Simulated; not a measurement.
# NaH, a composed functional: a self-consistent calculation at fixed positions

Program: an electronic-structure code (development build), plane waves with its own PAW datasets. The cell matches entry 9008680 of the Crystallography Open Database, at 0.999 times its volume per atom.

## Input

Lengths are in Å, energies in eV and positions fractional. Keys for the starting density, mixing and convergence are left out.

```yaml
crystal:
  lattice:
    - [0.0, 2.439445, 2.439445]
    - [2.439445, 0.0, 2.439445]
    - [2.439445, 2.439445, 0.0]
  atoms:
    - { symbol: Na, position: [0.0, 0.0, 0.0] }
    - { symbol: H, position: [0.5, 0.5, 0.5] }
kpoints:
  mp_grid: { grid: [4, 4, 4], shift: [0, 0, 0] }
magnetization:
  spin_polarized: false
scf:
  occupations: { method: cold, width: 0.0181 }
hamiltonian:
  pseudopotentials: { kind: paw }
  xc: { preset: r2scan0, exx: 0.27 }
basis:
  ecutwfc: 500
```

## Result

The hybrid ran on the mesh above. Its free energy and density were then corrected to a 6×6×6 mesh, by adding the change that an r2SCAN run showed between the two meshes.

- Free energy: -1504.8525 eV per cell, -752.4262 eV per atom (its zero depends on the PAW datasets)
- Valence electrons: 10
- k-points at the start of the run: 8
- Spin: not polarised

Electrons near each atom are the smooth valence density's integral over a sphere (radii in Å: Na 1.40, H 0.66). The spheres may overlap, only waves up to 11 Å⁻¹ are summed, and the values aren't ionic charges.

| Atom | Electrons |
|---|---|
| Na 1 | 8.25 |
| H 2 | 0.63 |

Long-wave Fourier components of the smooth valence density, as its integral over the cell times exp(-iG·r), in electrons:

| h k l | d, Å | Re | Im |
|---|---|---|---|
| 0 0 1 | 2.817 | 5.71 | 0.00 |
| 0 1 0 | 2.817 | 5.71 | 0.00 |
| 1 0 0 | 2.817 | 5.71 | 0.00 |
| 1 1 1 | 2.817 | 5.71 | 0.00 |
| 0 1 1 | 2.439 | 6.74 | 0.00 |
| 1 0 1 | 2.439 | 6.74 | 0.00 |
| 1 1 0 | 2.439 | 6.74 | 0.00 |
| 0 1 -1 | 1.725 | 5.04 | 0.00 |
| 1 0 -1 | 1.725 | 5.04 | 0.00 |
| 1 1 2 | 1.725 | 5.04 | 0.00 |
| 1 2 1 | 1.725 | 5.04 | 0.00 |
| 1 -1 0 | 1.725 | 5.04 | 0.00 |
| 2 1 1 | 1.725 | 5.04 | 0.00 |
| 0 1 2 | 1.471 | 3.69 | 0.00 |

This state isn't known to be the ground state.
